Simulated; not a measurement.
# Si4O2N4, RPBE: a self-consistent calculation at fixed positions

Program: an electronic-structure code (development build), plane waves with its own PAW datasets. The cell is strained, with displaced atoms. It was generated, and needn't be a real material.

## Input

Lengths are in Å, energies in eV and positions fractional. Keys for the starting density, mixing and convergence are left out.

```yaml
crystal:
  lattice:
    - [4.471176, 2.758362, 0.200287]
    - [4.539848, -2.86924, 0.143795]
    - [-0.188122, -0.049868, -4.868991]
  atoms:
    - { symbol: Si, position: [0.331345, 0.024489, 0.733898] }
    - { symbol: Si, position: [0.657548, 0.982338, 0.22961] }
    - { symbol: Si, position: [0.973872, 0.672936, 0.728938] }
    - { symbol: Si, position: [0.02401, 0.332763, 0.228232] }
    - { symbol: O, position: [0.223822, 0.77688, 0.779204] }
    - { symbol: O, position: [0.799419, 0.221149, 0.276697] }
    - { symbol: "N", position: [0.332185, 0.092768, 0.374818] }
    - { symbol: "N", position: [0.662344, 0.897814, 0.872211] }
    - { symbol: "N", position: [0.917096, 0.656295, 0.368365] }
    - { symbol: "N", position: [0.098556, 0.346197, 0.875693] }
kpoints:
  mp_grid: { grid: [4, 4, 4], shift: [0.0, 0.0, 0.0] }
magnetization:
  spin_polarized: false
scf:
  occupations: { method: fermi_dirac, width: 0.0199 }
  lower_state_search: "off"
hamiltonian:
  pseudopotentials: { kind: paw }
  xc: rpbe
basis:
  ecutwfc: 420
```

## Result

- Free energy: -5246.2324 eV per cell, -524.6232 eV per atom (its zero depends on the PAW datasets)
- Energy extrapolated to zero smearing: -5246.2324 eV per cell
- Valence electrons: 48
- k-points at the start of the run: 36
- Spin: not polarised

Electrons near each atom are the smooth valence density's integral over a sphere (radii in Å: Si 1.40, O 0.95, N 1.02). The spheres may overlap, only waves up to 11 Å⁻¹ are summed, and the values aren't ionic charges.

| Atom | Electrons |
|---|---|
| Si 1 | 5.73 |
| Si 2 | 5.26 |
| Si 3 | 5.87 |
| Si 4 | 6.31 |
| O 5 | 5.93 |
| O 6 | 5.95 |
| N 7 | 5.32 |
| N 8 | 5.38 |
| N 9 | 5.31 |
| N 10 | 5.27 |

Long-wave Fourier components of the smooth valence density, as its integral over the cell times exp(-iG·r), in electrons:

| h k l | d, Å | Re | Im |
|---|---|---|---|
| 0 0 1 | 4.857 | 0.25 | -0.11 |
| 0 1 0 | 4.825 | 6.31 | 0.22 |
| 1 0 0 | 4.714 | 7.47 | -0.70 |
| 1 1 0 | 4.494 | -10.2 | -0.67 |
| 1 0 -1 | 3.487 | -9.58 | 1.37 |
| 0 1 -1 | 3.463 | 9.72 | 0.07 |
| 1 1 -1 | 3.433 | 0.50 | 0.29 |
| 0 1 1 | 3.385 | -9.90 | 0.04 |
| 1 0 1 | 3.288 | 8.67 | -0.69 |
| 1 1 1 | 3.179 | -0.94 | 0.09 |
| 1 -1 0 | 2.813 | -8.69 | 0.59 |
| 1 2 0 | 2.673 | -5.58 | -0.61 |
| 2 1 0 | 2.617 | -4.21 | 0.31 |
| 1 -1 -1 | 2.457 | 3.81 | 8.02 |

This state isn't known to be the ground state.
